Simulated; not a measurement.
# Rh5Sr2B4, r2SCAN: a self-consistent calculation at fixed positions

Program: an electronic-structure code (development build), plane waves with its own PAW datasets. The cell is strained, with displaced atoms. It was generated, and needn't be a real material.

## Input

Lengths are in Å, energies in eV and positions fractional. Keys for the starting density, mixing and convergence are left out.

```yaml
crystal:
  lattice:
    - [-5.759099, 0.090611, 0.064107]
    - [2.812253, -0.062178, 5.995963]
    - [2.797677, 4.905613, -0.046576]
  atoms:
    - { symbol: Rh, position: [0.250013, 0.504232, 0.487025], spin: 1.0 }
    - { symbol: Rh, position: [0.768571, 0.505365, 0.519631], spin: 1.0 }
    - { symbol: Rh, position: [0.017471, 0.00541, 0.512104], spin: 1.0 }
    - { symbol: Rh, position: [0.508652, 0.996421, 0.508237], spin: 1.0 }
    - { symbol: Rh, position: [0.484225, 0.002863, 0.997064], spin: 1.0 }
    - { symbol: Sr, position: [0.175425, 0.270952, 0.038973] }
    - { symbol: Sr, position: [0.875531, 0.706162, 0.030838] }
    - { symbol: B, position: [0.491645, 0.284592, 0.677145] }
    - { symbol: B, position: [0.796117, 0.264689, 0.325884] }
    - { symbol: B, position: [0.528769, 0.741941, 0.316456] }
    - { symbol: B, position: [0.186413, 0.718154, 0.641408] }
kpoints:
  mp_grid: { grid: [4, 3, 4], shift: [0.0, 0.0, 0.0] }
magnetization:
  spin_polarized: true
scf:
  occupations: { method: tetrahedron }
hamiltonian:
  pseudopotentials: { kind: paw }
  xc: r2scan
basis:
  ecutwfc: 500
```

## Result

- Free energy: -39817.8992 eV per cell, -3619.8090 eV per atom (its zero depends on the PAW datasets)
- Valence electrons: 117
- k-points at the start of the run: 26
- Spin: collinear, with every site's spin moment under 0.01 μB

Electrons near each atom are the smooth valence density's integral over a sphere (radii in Å: Rh 1.40, Sr 1.40, B 1.15). The spheres may overlap, only waves up to 11 Å⁻¹ are summed, and the values aren't ionic charges.

| Atom | Electrons |
|---|---|
| Rh 1 | 16.61 |
| Rh 2 | 16.61 |
| Rh 3 | 16.27 |
| Rh 4 | 16.34 |
| Rh 5 | 16.33 |
| Sr 6 | 8.10 |
| Sr 7 | 8.11 |
| B 8 | 2.73 |
| B 9 | 2.69 |
| B 10 | 2.70 |
| B 11 | 2.89 |

Long-wave Fourier components of the smooth valence density, as its integral over the cell times exp(-iG·r), in electrons:

| h k l | d, Å | Re | Im |
|---|---|---|---|
| 0 1 0 | 6.027 | 10.6 | 0.25 |
| 0 0 1 | 4.949 | -32.7 | -0.76 |
| 1 0 0 | 4.683 | -7.13 | -3.21 |
| 1 -1 0 | 4.628 | -9.49 | -3.69 |
| 1 0 -1 | 4.581 | -7.09 | -0.16 |
| 1 -1 -1 | 4.510 | -8.77 | -1.97 |
| 0 1 -1 | 3.837 | 10.8 | -2.63 |
| 0 1 1 | 3.813 | 10.7 | 0.20 |
| 1 1 0 | 3.169 | -19.0 | -0.98 |
| 1 1 -1 | 3.143 | -18.4 | -1.26 |
| 1 -2 0 | 3.119 | -15.2 | 1.93 |
| 1 -2 -1 | 3.075 | -15.8 | -1.87 |
| 0 2 0 | 3.013 | 40.0 | -3.03 |
| 2 -1 -1 | 2.878 | -17.7 | 3.56 |

This state isn't known to be the ground state.
